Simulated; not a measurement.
# O4Tm4Se2, LDA: a self-consistent calculation at fixed positions

Program: an electronic-structure code (development build), plane waves with its own PAW datasets. The cell is a known structure type with other elements put in, at an estimated volume. It was generated, and needn't be a real material.

## Input

Lengths are in Å, energies in eV and positions fractional. Keys for the starting density, mixing and convergence are left out.

```yaml
crystal:
  lattice:
    - [3.79813487, 0.0, 0.0]
    - [-1.89906794, 3.28928325, 0.0]
    - [0.0, 0.0, 13.5078193]
  atoms:
    - { symbol: O, position: [0.3333, 0.6667, 0.31] }
    - { symbol: O, position: [0.3333, 0.6667, 0.81] }
    - { symbol: O, position: [0.6667, 0.3333, 0.19] }
    - { symbol: O, position: [0.6667, 0.3333, 0.69] }
    - { symbol: Tm, position: [0.3333, 0.6667, 0.145] }
    - { symbol: Tm, position: [0.3333, 0.6667, 0.645] }
    - { symbol: Tm, position: [0.6667, 0.3333, 0.355] }
    - { symbol: Tm, position: [0.6667, 0.3333, 0.855] }
    - { symbol: Se, position: [0.0, 0.0, 0.0] }
    - { symbol: Se, position: [0.0, 0.0, 0.5] }
kpoints:
  mp_grid: { grid: [6, 6, 2], shift: [0.0, 0.0, 0.5] }
magnetization:
  spin_polarized: true
  magnetic_field: 2.67
scf:
  occupations: { method: fermi_dirac }
hamiltonian:
  pseudopotentials: { kind: paw }
  xc: lda
basis:
  ecutwfc: 420
```

## Result

- Free energy: -63734.9474 eV per cell, -6373.4947 eV per atom (its zero depends on the PAW datasets)
- Energy extrapolated to zero smearing: -63734.3478 eV per cell
- Valence electrons: 148
- k-points at the start of the run: 21
- Spin: collinear
- Total spin moment of the cell: about 7.7 μB

Electrons near each atom are the smooth valence density's integral over a sphere (radii in Å: O 0.95, Tm 1.40, Se 1.40). The spheres may overlap, only waves up to 11 Å⁻¹ are summed, and the values aren't ionic charges. The spin moments are the program's own, from other spheres that don't overlap.

| Atom | Electrons | Spin moment, μB |
|---|---|---|
| O 1 | 5.67 | 0.11 |
| O 2 | 5.67 | 0.11 |
| O 3 | 5.67 | 0.11 |
| O 4 | 5.67 | 0.11 |
| Tm 5 | 21.00 | 1.70 |
| Tm 6 | 21.00 | 1.70 |
| Tm 7 | 21.00 | 1.70 |
| Tm 8 | 21.00 | 1.70 |
| Se 9 | 15.13 | 0.14 |
| Se 10 | 15.13 | 0.14 |

Long-wave Fourier components of the smooth valence density, as the integral over the cell of the density times exp(-iG·r), in electrons:

| h k l | d, Å | Re | Im |
|---|---|---|---|
| 0 0 2 | 6.754 | -7.99 | 0.00 |
| 0 0 4 | 3.377 | -33.9 | 0.00 |
| 1 0 0 | 3.289 | -19.5 | 0.00 |
| 0 1 0 | 3.289 | -19.5 | 0.00 |
| 1 -1 0 | 3.289 | -19.6 | 0.00 |
| 1 0 2 | 2.957 | -5.56 | 0.00 |
| 1 0 -2 | 2.957 | 77.5 | 0.00 |
| 0 1 2 | 2.957 | 77.5 | 0.00 |
| 0 1 -2 | 2.957 | -5.56 | 0.00 |
| 1 -1 2 | 2.957 | 77.5 | 0.00 |
| 1 -1 -2 | 2.957 | -5.53 | 0.00 |
| 0 1 4 | 2.356 | 31.5 | 0.00 |
| 0 1 -4 | 2.356 | 50.5 | 0.00 |
| 1 0 4 | 2.356 | 50.5 | 0.00 |

This state isn't known to be the ground state. An open f shell has many self-consistent states, and a run often ends in a higher one.
